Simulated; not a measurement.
# Tl2Sn2, PBE: a self-consistent calculation at fixed positions

Program: an electronic-structure code (development build), plane waves with its own PAW datasets. The cell is strained, with displaced atoms. It was generated, and needn't be a real material.

## Input

Lengths are in Å, energies in eV and positions fractional. Keys for the starting density, mixing and convergence are left out.

```yaml
crystal:
  lattice:
    - [5.226897, -0.138757, -0.06324]
    - [-0.138757, 4.963156, 0.002349]
    - [-0.054122, 0.00201, 4.433264]
  atoms:
    - { symbol: Tl, position: [0.494373, 0.485574, 0.002862] }
    - { symbol: Sn, position: [0.991348, 0.479963, 0.490114] }
    - { symbol: Sn, position: [0.496854, 0.994824, 0.496383] }
    - { symbol: Tl, position: [0.002353, 0.994368, 0.02176] }
kpoints:
  mp_grid: { grid: [4, 4, 4], shift: [0.0, 0.0, 0.0] }
magnetization:
  spin_polarized: false
scf:
  occupations: { method: fermi_dirac }
  lower_state_search: "off"
hamiltonian:
  pseudopotentials: { kind: paw }
  xc: pbe
basis:
  ecutwfc: 420
```

## Result

- Free energy: -34936.3272 eV per cell, -8734.0818 eV per atom (its zero depends on the PAW datasets)
- Energy extrapolated to zero smearing: -34936.2841 eV per cell
- Valence electrons: 54
- k-points at the start of the run: 36
- Spin: not polarised

Electrons near each atom are the smooth valence density's integral over a sphere (radii in Å: Tl 1.40, Sn 1.40). The spheres may overlap, only waves up to 11 Å⁻¹ are summed, and the values aren't ionic charges.

| Atom | Electrons |
|---|---|
| Tl 1 | 11.26 |
| Sn 2 | 12.08 |
| Sn 3 | 12.08 |
| Tl 4 | 11.26 |

Long-wave Fourier components of the smooth valence density, as its integral over the cell times exp(-iG·r), in electrons:

| h k l | d, Å | Re | Im |
|---|---|---|---|
| 1 0 0 | 5.220 | -0.01 | -0.12 |
| 0 1 0 | 4.958 | 0.12 | -1.58 |
| 0 0 1 | 4.432 | -2.25 | -2.35 |
| 1 -1 0 | 3.697 | -2.24 | -0.08 |
| 1 1 0 | 3.501 | -2.17 | -0.94 |
| 1 0 -1 | 3.420 | -0.05 | 0.57 |
| 1 0 1 | 3.339 | -0.04 | -1.94 |
| 0 1 -1 | 3.304 | -0.08 | 0.95 |
| 0 1 1 | 3.304 | -0.16 | -0.16 |
| 1 -1 -1 | 2.863 | 28.5 | -0.99 |
| 1 -1 1 | 2.815 | 28.0 | -1.66 |
| 1 1 -1 | 2.769 | 27.4 | 2.99 |
| 1 1 1 | 2.726 | 26.8 | 2.29 |
| 2 0 0 | 2.610 | 25.8 | 1.29 |

This state isn't known to be the ground state.
